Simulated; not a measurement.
# Tb2Ge2S8K2, a composed functional: a self-consistent calculation at fixed positions

Program: an electronic-structure code (development build), plane waves with its own PAW datasets. The cell is strained, with displaced atoms. It was generated, and needn't be a real material.

## Input

Lengths are in Å, energies in eV and positions fractional. Keys for the starting density, mixing and convergence are left out.

```yaml
crystal:
  lattice:
    - [6.497357, -0.016262, 0.006759]
    - [-0.0167, 6.623207, -0.01717]
    - [-2.665792, -0.014498, 8.094943]
  atoms:
    - { symbol: Tb, position: [0.23537, 0.146851, 0.543303] }
    - { symbol: Tb, position: [0.769752, 0.645135, 0.454237] }
    - { symbol: Ge, position: [0.230737, 0.612026, 0.334924] }
    - { symbol: Ge, position: [0.80394, 0.111836, 0.693194] }
    - { symbol: S, position: [0.015978, 0.864274, 0.295838] }
    - { symbol: S, position: [0.96208, 0.382801, 0.692262] }
    - { symbol: S, position: [0.017403, 0.852797, 0.720856] }
    - { symbol: S, position: [0.958134, 0.367822, 0.281972] }
    - { symbol: S, position: [0.572439, 0.089971, 0.854663] }
    - { symbol: S, position: [0.410762, 0.605146, 0.153527] }
    - { symbol: S, position: [0.570121, 0.026388, 0.420304] }
    - { symbol: S, position: [0.442819, 0.539823, 0.587743] }
    - { symbol: K, position: [0.265553, 0.112491, 0.049322] }
    - { symbol: K, position: [0.74041, 0.615123, 0.960099] }
kpoints:
  mp_grid: { grid: [3, 3, 3], shift: [0.5, 0.5, 0.0] }
magnetization:
  spin_polarized: false
scf:
  occupations: { method: fermi_dirac }
  lower_state_search: "off"
hamiltonian:
  pseudopotentials: { kind: paw }
  xc: { exchange: rpw86, correlation: pbe }
basis:
  ecutwfc: 420
```

## Result

- Free energy: -39116.9712 eV per cell, -2794.0694 eV per atom (its zero depends on the PAW datasets)
- Energy extrapolated to zero smearing: -39116.5941 eV per cell
- Valence electrons: 132
- k-points at the start of the run: 14
- Spin: not polarised

Electrons near each atom are the smooth valence density's integral over a sphere (radii in Å: Tb 1.40, Ge 1.40, S 1.32, K 1.40). The spheres may overlap, only waves up to 11 Å⁻¹ are summed, and the values aren't ionic charges.

| Atom | Electrons |
|---|---|
| Tb 1 | 16.73 |
| Tb 2 | 16.84 |
| Ge 3 | 13.45 |
| Ge 4 | 13.42 |
| S 5 | 5.47 |
| S 6 | 5.56 |
| S 7 | 5.43 |
| S 8 | 5.35 |
| S 9 | 5.27 |
| S 10 | 5.34 |
| S 11 | 5.33 |
| S 12 | 5.40 |
| K 13 | 7.81 |
| K 14 | 7.83 |

Long-wave Fourier components of the smooth valence density, as its integral over the cell times exp(-iG·r), in electrons:

| h k l | d, Å | Re | Im |
|---|---|---|---|
| 0 0 1 | 8.098 | -37.5 | 0.19 |
| 0 1 0 | 6.623 | -0.47 | 1.56 |
| 1 0 0 | 6.173 | 9.57 | 0.74 |
| 1 0 -1 | 5.871 | 9.52 | -0.60 |
| 0 1 -1 | 5.140 | -18.6 | -20.9 |
| 0 1 1 | 5.114 | 22.7 | 18.9 |
| 1 -1 0 | 4.530 | 12.8 | -5.46 |
| 1 1 0 | 4.502 | -11.8 | -7.02 |
| 1 -1 -1 | 4.398 | -7.13 | -3.47 |
| 1 1 -1 | 4.388 | 7.38 | -2.62 |
| 1 0 1 | 4.305 | -24.4 | 3.24 |
| 0 0 2 | 4.049 | 8.70 | 1.79 |
| 1 0 -2 | 4.007 | -5.37 | -1.61 |
| 1 -1 1 | 3.621 | -8.92 | 2.17 |

This state isn't known to be the ground state.
